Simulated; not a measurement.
# O12Sr4WTe2, a composed functional +U: a self-consistent calculation at fixed positions

Program: an electronic-structure code (development build), plane waves with its own PAW datasets. The cell is a crystal's, with a point defect. It was generated, and needn't be a real material.

## Input

Lengths are in Å, energies in eV and positions fractional. Keys for the starting density, mixing and convergence are left out.

```yaml
crystal:
  lattice:
    - [-2.671621, 2.725279, 4.166084]
    - [5.327875, 0.021415, -0.023594]
    - [2.714451, 8.056814, -4.062264]
  atoms:
    - { symbol: O, position: [0.097905, 0.309768, 0.095239] }
    - { symbol: O, position: [0.610037, 0.313836, 0.600375] }
    - { symbol: O, position: [0.133367, 0.795706, 0.146372] }
    - { symbol: O, position: [0.65026, 0.802935, 0.642075] }
    - { symbol: O, position: [0.390572, 0.688559, 0.407806] }
    - { symbol: O, position: [0.907782, 0.711154, 0.896056] }
    - { symbol: O, position: [0.358523, 0.225006, 0.338246] }
    - { symbol: O, position: [0.847863, 0.209209, 0.848589] }
    - { symbol: O, position: [0.419575, 0.275576, 0.862719] }
    - { symbol: O, position: [0.918355, 0.277161, 0.360409] }
    - { symbol: O, position: [0.076875, 0.724263, 0.636343] }
    - { symbol: O, position: [0.593809, 0.723471, 0.137496] }
    - { symbol: Sr, position: [0.132993, 0.271429, 0.625776] }
    - { symbol: Sr, position: [0.651973, 0.272465, 0.114994] }
    - { symbol: Sr, position: [0.396574, 0.770563, 0.875352] }
    - { symbol: Sr, position: [0.880922, 0.747707, 0.376501] }
    - { symbol: W, position: [0.492418, 0.002343, 0.501098] }
    - { symbol: Te, position: [0.228013, 0.486651, 0.248537] }
    - { symbol: Te, position: [0.758512, 0.504249, 0.739744] }
kpoints:
  mp_grid: { grid: [4, 4, 2], shift: [0.5, 0.5, 0.5] }
magnetization:
  spin_polarized: false
scf:
  occupations: { method: fermi_dirac, width: 0.011 }
  lower_state_search: "off"
hamiltonian:
  pseudopotentials: { kind: paw }
  xc: { exchange: { rpw86: 0.89, pbe: 0.11 }, correlation: pbe }
  hubbard:
    projectors: all-electron-ortho-atomic
    sites:
      - { species: W, l: d, u_eff: 2.64 }
      - { species: O, l: p, u_eff: 5.97 }
total_charge: 1
basis:
  ecutwfc: 420
```

## Result

- Free energy: -45666.9093 eV per cell, -2403.5215 eV per atom (its zero depends on the PAW datasets)
- Energy extrapolated to zero smearing: -45666.9067 eV per cell
- Valence electrons: 157
- k-points at the start of the run: 16
- Spin: not polarised

Electrons near each atom are the smooth valence density's integral over a sphere (radii in Å: O 0.95, Sr 1.40, W 1.40, Te 1.40). The spheres may overlap, only waves up to 11 Å⁻¹ are summed, and the values aren't ionic charges.

| Atom | Electrons |
|---|---|
| O 1 | 5.74 |
| O 2 | 6.01 |
| O 3 | 5.68 |
| O 4 | 5.94 |
| O 5 | 5.90 |
| O 6 | 5.63 |
| O 7 | 5.94 |
| O 8 | 5.77 |
| O 9 | 5.76 |
| O 10 | 5.98 |
| O 11 | 5.98 |
| O 12 | 5.71 |
| Sr 13 | 8.10 |
| Sr 14 | 8.06 |
| Sr 15 | 8.05 |
| Sr 16 | 8.08 |
| W 17 | 12.60 |
| Te 18 | 15.67 |
| Te 19 | 15.86 |

Eigenvalues of the Hubbard occupation matrices (for one spin):

- O 1 2p: 0.73 0.90 0.93
- O 2 2p: 0.80 0.91 0.94
- O 3 2p: 0.71 0.91 0.94
- O 4 2p: 0.80 0.89 0.91
- O 5 2p: 0.79 0.90 0.93
- O 6 2p: 0.69 0.89 0.94
- O 7 2p: 0.80 0.90 0.91
- O 8 2p: 0.74 0.91 0.94
- O 9 2p: 0.74 0.93 0.93
- O 10 2p: 0.79 0.94 0.94
- O 11 2p: 0.79 0.93 0.94
- O 12 2p: 0.73 0.93 0.93
- W 17 5d: 0.21 0.24 0.27 0.35 0.83

Long-wave Fourier components of the smooth valence density, as its integral over the cell times exp(-iG·r), in electrons:

| h k l | d, Å | Re | Im |
|---|---|---|---|
| 0 0 1 | 8.947 | -12.4 | 0.62 |
| 1 0 0 | 4.941 | -6.59 | 1.65 |
| 0 1 1 | 4.603 | -8.86 | 0.70 |
| 1 -1 0 | 4.595 | -10.9 | -0.65 |
| 1 0 1 | 4.554 | -17.0 | -1.76 |
| 1 -1 -1 | 4.495 | -17.7 | 1.31 |
| 0 0 2 | 4.473 | -15.6 | -2.37 |
| 0 1 0 | 4.458 | -20.2 | -0.78 |
| 1 0 -1 | 4.128 | 29.0 | 3.03 |
| 0 1 2 | 3.805 | 23.7 | 5.03 |
| 1 -1 1 | 3.774 | 23.0 | -0.57 |
| 1 -1 -2 | 3.613 | -7.42 | 0.34 |
| 0 1 -1 | 3.571 | -5.28 | -2.18 |
| 1 0 2 | 3.526 | -8.54 | -1.34 |

This state isn't known to be the ground state.
